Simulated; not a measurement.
# Cr2Ge2Au2, LDA with spin-orbit coupling: a self-consistent calculation at fixed positions

Program: an electronic-structure code (development build), plane waves with its own PAW datasets. The cell is a known structure type with other elements put in, at an estimated volume. It was generated, and needn't be a real material.

## Input

Lengths are in Å, energies in eV and positions fractional. Keys for the starting density, mixing and convergence are left out.

```yaml
crystal:
  lattice:
    - [-2.07446291, 3.39551455, 3.53296781]
    - [4.14892682, 0.0, 0.0]
    - [2.07446291, 3.39551455, -3.53296781]
  atoms:
    - { symbol: Cr, position: [0.5913, 0.5913, 0.4087], spin: 3, spin_axis: [0.38985, 0.63812, -0.66395] }
    - { symbol: Cr, position: [0.2201, 0.7201, 0.7799], spin: -3, spin_axis: [0.38985, 0.63812, -0.66395] }
    - { symbol: Ge, position: [0.64643, 0.32323, 0.99997] }
    - { symbol: Ge, position: [3.0e-05, 0.32323, 0.35357] }
    - { symbol: Au, position: [0.2028, 0.0, 0.2028] }
    - { symbol: Au, position: [0.7972, 0.0, 0.7972] }
kpoints:
  mp_grid: { grid: [4, 5, 4], shift: [0.5, 0.5, 0.5] }
magnetization:
  noncollinear: true
  spin_orbit: true
scf:
  occupations: { method: fermi_dirac, width: 0.0402 }
hamiltonian:
  pseudopotentials: { kind: paw_fr }
  xc: lda
basis:
  ecutwfc: 420
```

## Result

- Free energy: -40877.4062 eV per cell, -6812.9010 eV per atom (its zero depends on the PAW datasets)
- Energy extrapolated to zero smearing: -40877.3992 eV per cell
- Valence electrons: 94
- k-points at the start of the run: 80
- Spin: spinor wavefunctions
- Total spin moment of the cell: about (0.1, 0.9, 0.5) μB

Electrons near each atom are the smooth valence density's integral over a sphere (radii in Å: Cr 1.40, Ge 1.40, Au 1.40). The spheres may overlap, only waves up to 11 Å⁻¹ are summed, and the values aren't ionic charges. The spin moments are the program's own, under a smooth weight round each atom that overlaps its neighbours', so an atom can show some of a neighbour's spin and they needn't add up to the total.

| Atom | Electrons | Spin moment (x, y, z), μB |
|---|---|---|
| Cr 1 | 12.92 | -0.10, 1.51, -2.70 |
| Cr 2 | 12.98 | 0.14, -0.69, 3.08 |
| Ge 3 | 13.44 | 0.00, -0.01, 0.00 |
| Ge 4 | 13.44 | 0.00, 0.00, 0.00 |
| Au 5 | 18.17 | 0.00, 0.00, 0.01 |
| Au 6 | 18.17 | 0.00, 0.00, 0.01 |

Long-wave Fourier components of the smooth valence density, as its integral over the cell times exp(-iG·r), in electrons:

| h k l | d, Å | Re | Im |
|---|---|---|---|
| 0 0 1 | 4.896 | 6.10 | -4.26 |
| 1 0 0 | 4.896 | 6.10 | 4.26 |
| 0 1 0 | 3.578 | 6.69 | -3.15 |
| 1 -1 -1 | 3.578 | 6.69 | -3.15 |
| 0 1 1 | 3.541 | -1.62 | 0.00 |
| 1 -1 0 | 3.541 | -1.62 | 0.00 |
| 1 0 -1 | 3.533 | 8.40 | 3.55 |
| 1 0 1 | 3.396 | -13.6 | 0.00 |
| 0 1 -1 | 2.501 | 21.3 | -10.6 |
| 1 1 0 | 2.501 | 21.3 | -10.6 |
| 1 -1 -2 | 2.501 | 21.3 | -10.6 |
| 2 -1 -1 | 2.501 | 21.3 | -10.6 |
| 1 -1 1 | 2.463 | -19.4 | -21.6 |
| 1 1 1 | 2.463 | -19.4 | 21.6 |

This state isn't known to be the ground state.
